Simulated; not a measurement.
# As2EuMn2NaS2Bi, PBE: a self-consistent calculation at fixed positions

Program: an electronic-structure code (development build), plane waves with its own PAW datasets. The cell is a stack of two films. It was generated, and needn't be a real material.

## Input

Lengths are in Å, energies in eV and positions fractional. Keys for the starting density, mixing and convergence are left out.

```yaml
crystal:
  lattice:
    - [4.181826, -0.050852, 0.043607]
    - [-0.089604, 7.127634, 0.09616]
    - [0.081206, 0.101629, 7.421511]
  atoms:
    - { symbol: As, position: [0.8612, 0.92894, 0.410896] }
    - { symbol: As, position: [0.881953, 0.439128, 0.086704] }
    - { symbol: Eu, position: [0.361587, 0.68657, 0.237167] }
    - { symbol: Mn, position: [0.903168, 0.310807, 0.410116] }
    - { symbol: Mn, position: [0.903717, 0.071728, 0.086566] }
    - { symbol: Na, position: [0.029062, 0.624909, 0.819753] }
    - { symbol: S, position: [0.562291, 0.796266, 0.598397] }
    - { symbol: S, position: [0.056598, 0.261705, 0.656661] }
    - { symbol: Bi, position: [0.525716, 0.110377, 0.804894] }
kpoints:
  mp_grid: { grid: [4, 3, 3], shift: [0.0, 0.0, 0.0] }
magnetization:
  spin_polarized: false
scf:
  occupations: { method: fermi_dirac }
  lower_state_search: "off"
hamiltonian:
  pseudopotentials: { kind: paw }
  xc: pbe
basis:
  ecutwfc: 420
```

## Result

- Free energy: -41953.5331 eV per cell, -4661.5037 eV per atom (its zero depends on the PAW datasets)
- Energy extrapolated to zero smearing: -41952.9129 eV per cell
- Valence electrons: 113
- k-points at the start of the run: 19
- Spin: not polarised

Electrons near each atom are the smooth valence density's integral over a sphere (radii in Å: As 1.40, Eu 1.40, Mn 1.40, Na 1.40, S 1.32, Bi 1.40). The spheres may overlap, only waves up to 11 Å⁻¹ are summed, and the values aren't ionic charges.

| Atom | Electrons |
|---|---|
| As 1 | 14.35 |
| As 2 | 14.11 |
| Eu 3 | 14.73 |
| Mn 4 | 14.60 |
| Mn 5 | 14.14 |
| Na 6 | 8.41 |
| S 7 | 5.53 |
| S 8 | 5.67 |
| Bi 9 | 12.85 |

Long-wave Fourier components of the smooth valence density, as its integral over the cell times exp(-iG·r), in electrons:

| h k l | d, Å | Re | Im |
|---|---|---|---|
| 0 0 1 | 7.418 | 2.40 | -17.1 |
| 0 1 0 | 7.124 | 6.41 | -7.15 |
| 0 1 1 | 5.210 | 0.16 | 2.03 |
| 0 1 -1 | 5.069 | -13.1 | -9.28 |
| 1 0 0 | 4.180 | 25.9 | 22.4 |
| 0 0 2 | 3.709 | -2.73 | 3.50 |
| 1 0 1 | 3.676 | 8.04 | -14.2 |
| 1 -1 0 | 3.646 | -22.1 | 24.8 |
| 1 0 -1 | 3.608 | -5.67 | 10.6 |
| 1 1 0 | 3.566 | 8.52 | -4.74 |
| 0 2 0 | 3.562 | 1.81 | -6.34 |
| 0 1 2 | 3.328 | 3.37 | -7.03 |
| 1 -1 1 | 3.278 | 10.7 | -14.6 |
| 1 -1 -1 | 3.265 | -31.5 | -5.82 |

This state isn't known to be the ground state.
